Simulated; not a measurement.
# SeCs2Cl6, r2SCAN: a self-consistent calculation at fixed positions

Program: an electronic-structure code (development build), plane waves with its own PAW datasets. The cell is strained, with displaced atoms. It was generated, and needn't be a real material.

## Input

Lengths are in Å, energies in eV and positions fractional. Keys for the starting density, mixing and convergence are left out.

```yaml
crystal:
  lattice:
    - [-0.119565, 5.083971, 5.085968]
    - [5.188133, -0.122332, 5.088736]
    - [5.120152, 5.018757, -0.054351]
  atoms:
    - { symbol: Se, position: [0.999424, 0.982559, 0.030456] }
    - { symbol: Cs, position: [0.297608, 0.195679, 0.256067] }
    - { symbol: Cs, position: [0.711351, 0.750905, 0.751494] }
    - { symbol: Cl, position: [0.734372, 0.2348, 0.257639] }
    - { symbol: Cl, position: [0.235102, 0.779455, 0.224553] }
    - { symbol: Cl, position: [0.215832, 0.764324, 0.806727] }
    - { symbol: Cl, position: [0.761821, 0.239305, 0.720838] }
    - { symbol: Cl, position: [0.1934, 0.277935, 0.712326] }
    - { symbol: Cl, position: [0.798285, 0.739599, 0.212198] }
kpoints:
  mp_grid: { grid: [3, 3, 3], shift: [0.5, 0.0, 0.0] }
magnetization:
  spin_polarized: false
scf:
  occupations: { method: fermi_dirac }
  lower_state_search: "off"
hamiltonian:
  pseudopotentials: { kind: paw }
  xc: r2scan
basis:
  ecutwfc: 500
```

## Result

- Free energy: -23362.2784 eV per cell, -2595.8087 eV per atom (its zero depends on the PAW datasets)
- Energy extrapolated to zero smearing: -23362.2784 eV per cell
- Valence electrons: 76
- k-points at the start of the run: 14
- Spin: not polarised

Electrons near each atom are the smooth valence density's integral over a sphere (radii in Å: Se 1.40, Cs 1.40, Cl 1.28). The spheres may overlap, only waves up to 11 Å⁻¹ are summed, and the values aren't ionic charges.

| Atom | Electrons |
|---|---|
| Se 1 | 14.90 |
| Cs 2 | 6.69 |
| Cs 3 | 6.69 |
| Cl 4 | 6.17 |
| Cl 5 | 6.24 |
| Cl 6 | 6.23 |
| Cl 7 | 6.15 |
| Cl 8 | 6.17 |
| Cl 9 | 6.21 |

Long-wave Fourier components of the smooth valence density, as the integral over the cell of the density times exp(-iG·r), in electrons:

| h k l | d, Å | Re | Im |
|---|---|---|---|
| 0 1 0 | 6.016 | 17.3 | 1.49 |
| 1 0 0 | 6.010 | 16.0 | 0.53 |
| 0 0 1 | 5.912 | 15.1 | -2.73 |
| 1 1 1 | 5.829 | 19.2 | -0.52 |
| 0 1 1 | 5.211 | 13.1 | 2.63 |
| 1 1 0 | 5.114 | 12.9 | 1.44 |
| 1 0 1 | 5.110 | 12.1 | -1.68 |
| 1 -1 0 | 3.717 | 9.81 | -4.04 |
| 1 0 -1 | 3.669 | 12.0 | -0.44 |
| 0 1 -1 | 3.635 | 10.8 | 11.4 |
| 1 2 1 | 3.631 | 11.1 | 2.27 |
| 2 1 1 | 3.594 | 11.8 | -2.11 |
| 1 1 2 | 3.584 | 10.7 | 0.69 |
| 1 -1 -1 | 3.169 | 16.3 | -1.02 |

This state isn't known to be the ground state.
